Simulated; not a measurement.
# HfCs2Cl6, RPBE with spin-orbit coupling: a self-consistent calculation at fixed positions

Program: an electronic-structure code (development build), plane waves with its own PAW datasets. The cell is a crystal's, with a point defect. It was generated, and needn't be a real material.

## Input

Lengths are in Å, energies in eV and positions fractional. Keys for the starting density, mixing and convergence are left out.

```yaml
crystal:
  lattice:
    - [-0.021726, 5.195861, 5.211719]
    - [5.26684, 0.005689, 5.184304]
    - [5.190327, 5.091934, 0.082201]
  atoms:
    - { symbol: Hf, position: [0.014492, 0.968061, 0.996938] }
    - { symbol: Cs, position: [0.210768, 0.250575, 0.309346] }
    - { symbol: Cs, position: [0.794559, 0.726905, 0.711253] }
    - { symbol: Cl, position: [0.779296, 0.236864, 0.24788] }
    - { symbol: Cl, position: [0.263956, 0.771846, 0.220063] }
    - { symbol: Cl, position: [0.19159, 0.773466, 0.758336] }
    - { symbol: Cl, position: [0.731657, 0.190348, 0.828986] }
    - { symbol: Cl, position: [0.193205, 0.246904, 0.790659] }
    - { symbol: Cl, position: [0.794931, 0.738382, 0.220284] }
kpoints:
  mp_grid: { grid: [3, 3, 3], shift: [0.0, 0.0, 0.5] }
magnetization:
  noncollinear: true
  spin_orbit: true
scf:
  occupations: { method: fermi_dirac, width: 0.1088 }
hamiltonian:
  pseudopotentials: { kind: paw_fr }
  xc: rpbe
basis:
  ecutwfc: 420
```

## Result

- Free energy: -33638.0253 eV per cell, -3737.5584 eV per atom (its zero depends on the PAW datasets)
- Energy extrapolated to zero smearing: -33638.0253 eV per cell
- Valence electrons: 86
- k-points at the start of the run: 14
- Spin: spinor wavefunctions, with every site's spin moment under 0.01 μB

Electrons near each atom are the smooth valence density's integral over a sphere (radii in Å: Hf 1.40, Cs 1.40, Cl 1.28). The spheres may overlap, only waves up to 11 Å⁻¹ are summed, and the values aren't ionic charges.

| Atom | Electrons |
|---|---|
| Hf 1 | 24.18 |
| Cs 2 | 6.72 |
| Cs 3 | 6.72 |
| Cl 4 | 6.24 |
| Cl 5 | 6.28 |
| Cl 6 | 6.36 |
| Cl 7 | 6.32 |
| Cl 8 | 6.32 |
| Cl 9 | 6.35 |

Long-wave Fourier components of the smooth valence density, as the integral over the cell of the density times exp(-iG·r), in electrons:

| h k l | d, Å | Re | Im |
|---|---|---|---|
| 1 0 0 | 6.039 | 32.0 | -1.59 |
| 1 1 1 | 6.005 | 23.4 | 2.75 |
| 0 1 0 | 5.995 | 25.5 | 4.61 |
| 0 0 1 | 5.878 | 25.7 | -0.13 |
| 0 1 1 | 5.239 | 21.5 | 5.10 |
| 1 1 0 | 5.156 | 21.1 | 2.93 |
| 1 0 1 | 5.139 | 21.4 | 1.72 |
| 1 -1 0 | 3.704 | 18.0 | -6.48 |
| 1 2 1 | 3.695 | 17.3 | 6.75 |
| 2 1 1 | 3.680 | 18.7 | 0.95 |
| 1 0 -1 | 3.655 | 18.2 | -1.93 |
| 1 1 2 | 3.634 | 18.2 | 3.75 |
| 0 1 -1 | 3.602 | 20.0 | 1.79 |
| 0 2 1 | 3.169 | 16.5 | 7.77 |

This state isn't known to be the ground state.
